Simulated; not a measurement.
# Sn2Al2Sr3, PBE: a self-consistent calculation at fixed positions

Program: an electronic-structure code (development build), plane waves with its own PAW datasets. The cell is strained, with displaced atoms. It was generated, and needn't be a real material.

## Input

Lengths are in Å, energies in eV and positions fractional. Keys for the starting density, mixing and convergence are left out.

```yaml
crystal:
  lattice:
    - [0.0576, 0.024134, 4.790862]
    - [4.373741, 0.065168, 0.052019]
    - [2.302528, 9.904806, -2.321108]
  atoms:
    - { symbol: Sn, position: [0.334651, 0.598791, 0.689376] }
    - { symbol: Sn, position: [0.624065, 0.385297, 0.283034] }
    - { symbol: Al, position: [0.393885, 0.015705, 0.871639] }
    - { symbol: Al, position: [0.494643, 0.926905, 0.10385] }
    - { symbol: Sr, position: [0.990874, 0.504077, 0.993228] }
    - { symbol: Sr, position: [0.193628, 0.818859, 0.354748] }
    - { symbol: Sr, position: [0.760669, 0.221431, 0.595487] }
kpoints:
  mp_grid: { grid: [4, 4, 2], shift: [0.0, 0.0, 0.0] }
magnetization:
  spin_polarized: false
scf:
  occupations: { method: fermi_dirac }
  lower_state_search: "off"
hamiltonian:
  pseudopotentials: { kind: paw }
  xc: pbe
basis:
  ecutwfc: 420
```

## Result

- Free energy: -23758.3408 eV per cell, -3394.0487 eV per atom (its zero depends on the PAW datasets)
- Energy extrapolated to zero smearing: -23758.3058 eV per cell
- Valence electrons: 64
- k-points at the start of the run: 20
- Spin: not polarised

Electrons near each atom are the smooth valence density's integral over a sphere (radii in Å: Sn 1.40, Al 1.40, Sr 1.40). The spheres may overlap, only waves up to 11 Å⁻¹ are summed, and the values aren't ionic charges.

| Atom | Electrons |
|---|---|
| Sn 1 | 12.36 |
| Sn 2 | 12.43 |
| Al 3 | 2.10 |
| Al 4 | 2.18 |
| Sr 5 | 8.04 |
| Sr 6 | 8.09 |
| Sr 7 | 8.09 |

Long-wave Fourier components of the smooth valence density, as its integral over the cell times exp(-iG·r), in electrons:

| h k l | d, Å | Re | Im |
|---|---|---|---|
| 0 0 1 | 9.881 | -7.71 | -2.04 |
| 0 0 2 | 4.940 | -10.2 | -2.32 |
| 1 0 0 | 4.665 | -6.46 | -1.98 |
| 1 0 -1 | 4.645 | -1.38 | -1.33 |
| 0 1 1 | 4.295 | -6.05 | -0.35 |
| 0 1 0 | 4.242 | -16.4 | -0.67 |
| 1 0 1 | 3.891 | 13.6 | 1.21 |
| 1 0 -2 | 3.857 | 12.5 | 0.77 |
| 0 1 2 | 3.693 | 3.43 | 2.22 |
| 0 1 -1 | 3.594 | 1.79 | 2.67 |
| 0 0 3 | 3.294 | 23.6 | 7.00 |
| 1 1 0 | 3.268 | 20.7 | 2.33 |
| 1 -1 -1 | 3.191 | 19.8 | 0.65 |
| 1 1 1 | 3.129 | -21.4 | -4.52 |

This state isn't known to be the ground state.
